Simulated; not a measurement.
# KCrF5Cs2, a composed functional: a self-consistent calculation at fixed positions

Program: an electronic-structure code (development build), plane waves with its own PAW datasets. The cell is a crystal's, with a point defect. It was generated, and needn't be a real material.

## Input

Lengths are in Å, energies in eV and positions fractional. Keys for the starting density, mixing and convergence are left out.

```yaml
crystal:
  lattice:
    - [-0.003386, 4.411733, 4.420643]
    - [4.425578, -0.01183, 4.429087]
    - [4.432614, 4.427212, -0.018866]
  atoms:
    - { symbol: K, position: [0.498955, 0.498572, 0.506164] }
    - { symbol: Cr, position: [0.997747, 0.003858, 0.009183] }
    - { symbol: F, position: [0.79378, 0.217921, 0.212667] }
    - { symbol: F, position: [0.223311, 0.768529, 0.212251] }
    - { symbol: F, position: [0.212358, 0.793175, 0.783469] }
    - { symbol: F, position: [0.78728, 0.20717, 0.787764] }
    - { symbol: F, position: [0.208013, 0.224321, 0.787733] }
    - { symbol: Cs, position: [0.253902, 0.245409, 0.248107] }
    - { symbol: Cs, position: [0.730629, 0.753883, 0.758352] }
kpoints:
  mp_grid: { grid: [4, 4, 4], shift: [0.5, 0.0, 0.0] }
magnetization:
  spin_polarized: false
scf:
  occupations: { method: fermi_dirac, width: 0.0708 }
  lower_state_search: "off"
hamiltonian:
  pseudopotentials: { kind: paw }
  xc:
    exchange: { pbe: { weight: 1.0, kappa: 0.851, mu: 0.1893 } }
    correlation: pbe
basis:
  ecutwfc: 420
```

## Result

- Free energy: -20218.0561 eV per cell, -2246.4507 eV per atom (its zero depends on the PAW datasets)
- Energy extrapolated to zero smearing: -20217.8953 eV per cell
- Valence electrons: 76
- k-points at the start of the run: 32
- Spin: not polarised

Electrons near each atom are the smooth valence density's integral over a sphere (radii in Å: K 1.40, Cr 1.40, F 0.96, Cs 1.40). The spheres may overlap, only waves up to 11 Å⁻¹ are summed, and the values aren't ionic charges.

| Atom | Electrons |
|---|---|
| K 1 | 7.92 |
| Cr 2 | 14.27 |
| F 3 | 6.74 |
| F 4 | 6.72 |
| F 5 | 6.72 |
| F 6 | 6.72 |
| F 7 | 6.72 |
| Cs 8 | 6.71 |
| Cs 9 | 6.71 |

Long-wave Fourier components of the smooth valence density, as its integral over the cell times exp(-iG·r), in electrons:

| h k l | d, Å | Re | Im |
|---|---|---|---|
| 0 0 1 | 5.131 | 12.6 | 5.99 |
| 0 1 0 | 5.121 | 11.7 | -6.69 |
| 1 0 0 | 5.108 | 11.5 | -6.37 |
| 1 1 1 | 5.102 | 11.9 | -6.97 |
| 1 1 0 | 4.434 | 27.0 | -3.24 |
| 0 1 1 | 4.431 | 15.0 | -0.18 |
| 1 0 1 | 4.425 | 15.0 | -0.52 |
| 0 1 -1 | 3.142 | 17.2 | -2.75 |
| 1 0 -1 | 3.138 | 17.5 | -1.37 |
| 1 1 2 | 3.132 | 6.63 | -1.84 |
| 1 2 1 | 3.131 | 16.9 | -0.49 |
| 1 -1 0 | 3.130 | 6.59 | 2.23 |
| 2 1 1 | 3.123 | 17.1 | -3.30 |
| 1 1 -1 | 2.680 | 5.28 | 4.17 |

This state isn't known to be the ground state.
